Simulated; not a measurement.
# Zr2I6, LC-ωPBE: a self-consistent calculation at fixed positions

Program: an electronic-structure code (development build), plane waves with its own PAW datasets. The cell matches entry 5910008 of the Crystallography Open Database, at 1.009 times its volume per atom.

## Input

Lengths are in Å, energies in eV and positions fractional. Keys for the starting density, mixing and convergence are left out.

```yaml
crystal:
  lattice:
    - [3.635779, 6.29735, 0.0]
    - [-3.635779, 6.29735, 0.0]
    - [0.0, 0.0, 6.659744]
  atoms:
    - { symbol: Zr, position: [0.0, 0.0, 0.0] }
    - { symbol: Zr, position: [0.0, 0.0, 0.5] }
    - { symbol: I, position: [0.325, 0.675, 0.25] }
    - { symbol: I, position: [0.325, 0.0, 0.75] }
    - { symbol: I, position: [0.0, 0.325, 0.25] }
    - { symbol: I, position: [0.675, 0.325, 0.75] }
    - { symbol: I, position: [0.675, 0.0, 0.25] }
    - { symbol: I, position: [0.0, 0.675, 0.75] }
kpoints:
  mp_grid: { grid: [2, 2, 2], shift: [0, 0, 0] }
magnetization:
  spin_polarized: false
scf:
  occupations: { method: fermi_dirac }
hamiltonian:
  pseudopotentials: { kind: paw }
  xc: lc_wpbe
basis:
  ecutwfc: 420
```

## Result

The hybrid ran on the mesh above. Its free energy and density were then corrected to a 3×3×3 mesh, by adding the change that a PBE run showed between the two meshes.

- Free energy: -53439.1716 eV per cell, -6679.8964 eV per atom (its zero depends on the PAW datasets)
- Valence electrons: 126
- k-points at the start of the run: 4
- Spin: not polarised

Electrons near each atom are the smooth valence density's integral over a sphere (radii in Å: Zr 1.40, I 1.40). The spheres may overlap, only waves up to 11 Å⁻¹ are summed, and the values aren't ionic charges.

| Atom | Electrons |
|---|---|
| Zr 1 | 9.82 |
| Zr 2 | 9.82 |
| I 3 | 15.16 |
| I 4 | 15.16 |
| I 5 | 15.16 |
| I 6 | 15.16 |
| I 7 | 15.16 |
| I 8 | 15.16 |

Long-wave Fourier components of the smooth valence density, as its integral over the cell times exp(-iG·r), in electrons:

| h k l | d, Å | Re | Im |
|---|---|---|---|
| 0 1 0 | 6.297 | 22.3 | 0.00 |
| 1 0 0 | 6.297 | 22.3 | 0.00 |
| 1 1 0 | 6.297 | 22.3 | 0.00 |
| 1 -1 0 | 3.636 | -20.8 | 0.00 |
| 1 2 0 | 3.636 | -20.8 | 0.00 |
| 2 1 0 | 3.636 | -20.8 | 0.00 |
| 0 0 2 | 3.330 | -53.5 | 0.00 |
| 1 -1 1 | 3.191 | 55.2 | 0.00 |
| 1 -1 -1 | 3.191 | -55.2 | 0.00 |
| 1 2 1 | 3.191 | 55.2 | 0.00 |
| 1 2 -1 | 3.191 | -55.2 | 0.00 |
| 2 1 1 | 3.191 | -55.2 | 0.00 |
| 2 1 -1 | 3.191 | 55.2 | 0.00 |
| 0 2 0 | 3.149 | 8.43 | 0.00 |

This state isn't known to be the ground state.
